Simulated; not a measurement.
# Ba2CuBrO2NiNaH3, r2SCAN +U: a self-consistent calculation at fixed positions

Program: an electronic-structure code (development build), plane waves with its own PAW datasets. The cell is a stack of two films. It was generated, and needn't be a real material.

## Input

Lengths are in Å, energies in eV and positions fractional. Keys for the starting density, mixing and convergence are left out.

```yaml
crystal:
  lattice:
    - [3.792202, -0.028148, 0.010314]
    - [-1.026303, -3.55069, -0.013423]
    - [0.039585, 0.043787, 14.585186]
  atoms:
    - { symbol: Ba, position: [0.819147, 0.587368, 0.671209], spin: 0.0 }
    - { symbol: Ba, position: [0.139505, 0.246613, 0.276432], spin: 0.0 }
    - { symbol: Cu, position: [0.479487, 0.917387, 0.472303], spin: 1.0 }
    - { symbol: Br, position: [0.817153, 0.58426, 0.09352], spin: 0.0 }
    - { symbol: O, position: [0.48566, 0.920093, 0.613743], spin: 0.0 }
    - { symbol: O, position: [0.484152, 0.935854, 0.335043], spin: 0.0 }
    - { symbol: Ni, position: [0.414104, 0.958678, 0.8454], spin: 2.0 }
    - { symbol: Na, position: [0.913465, 0.460876, 0.942079], spin: 0.0 }
    - { symbol: H, position: [0.428631, 0.479824, 0.843577], spin: 0.0 }
    - { symbol: H, position: [0.928705, 0.966207, 0.84226], spin: 0.0 }
    - { symbol: H, position: [0.416676, 0.969083, 0.943913], spin: 0.0 }
kpoints:
  mp_grid: { grid: [5, 5, 2], shift: [0.5, 0.5, 0.5] }
magnetization:
  spin_polarized: true
scf:
  occupations: { method: fermi_dirac }
hamiltonian:
  pseudopotentials: { kind: paw }
  xc: r2scan
  hubbard:
    projectors: all-electron-ortho-atomic
    sites:
      - { species: Cu, l: d, u_eff: 6.13 }
      - { species: Ni, l: d, u_eff: 3.43 }
basis:
  ecutwfc: 500
```

## Result

- Free energy: -29874.4775 eV per cell, -2715.8616 eV per atom (its zero depends on the PAW datasets)
- Energy extrapolated to zero smearing: -29874.4678 eV per cell
- Valence electrons: 88
- k-points at the start of the run: 25
- Spin: collinear
- Total spin moment of the cell: about 1.7 μB

Electrons near each atom are the smooth valence density's integral over a sphere (radii in Å: Ba 1.40, Cu 1.40, Br 1.40, O 0.95, Ni 1.38, Na 1.40, H 0.66). The spheres may overlap, only waves up to 11 Å⁻¹ are summed, and the values aren't ionic charges. The spin moments are the program's own, from other spheres that don't overlap.

| Atom | Electrons | Spin moment, μB |
|---|---|---|
| Ba 1 | 7.54 | 0.02 |
| Ba 2 | 7.55 | 0.00 |
| Cu 3 | 18.37 | 0.00 |
| Br 4 | 6.19 | 0.02 |
| O 5 | 5.70 | 0.01 |
| O 6 | 5.71 | 0.00 |
| Ni 7 | 17.66 | 0.96 |
| Na 8 | 8.59 | 0.01 |
| H 9 | 0.64 | -0.01 |
| H 10 | 0.65 | -0.01 |
| H 11 | 0.73 | 0.06 |

Long-wave Fourier components of the smooth valence density, as its integral over the cell times exp(-iG·r), in electrons:

| h k l | d, Å | Re | Im |
|---|---|---|---|
| 0 0 1 | 14.585 | -6.07 | 10.5 |
| 0 0 2 | 7.292 | 5.40 | 19.4 |
| 0 0 3 | 4.862 | -11.0 | 7.53 |
| 1 0 0 | 3.651 | -26.3 | -2.97 |
| 0 0 4 | 3.646 | -7.63 | -0.29 |
| 0 1 0 | 3.558 | 23.4 | 14.1 |
| 1 0 1 | 3.545 | 18.9 | -3.78 |
| 1 0 -1 | 3.539 | 20.0 | 9.59 |
| 0 1 -1 | 3.462 | -11.1 | -12.8 |
| 0 1 1 | 3.452 | -23.9 | -4.18 |
| 1 0 2 | 3.269 | 5.05 | -8.83 |
| 1 0 -2 | 3.260 | -19.3 | 19.6 |
| 0 1 -2 | 3.205 | 2.02 | -11.0 |
| 0 1 2 | 3.190 | 2.35 | 25.3 |

This state isn't known to be the ground state.
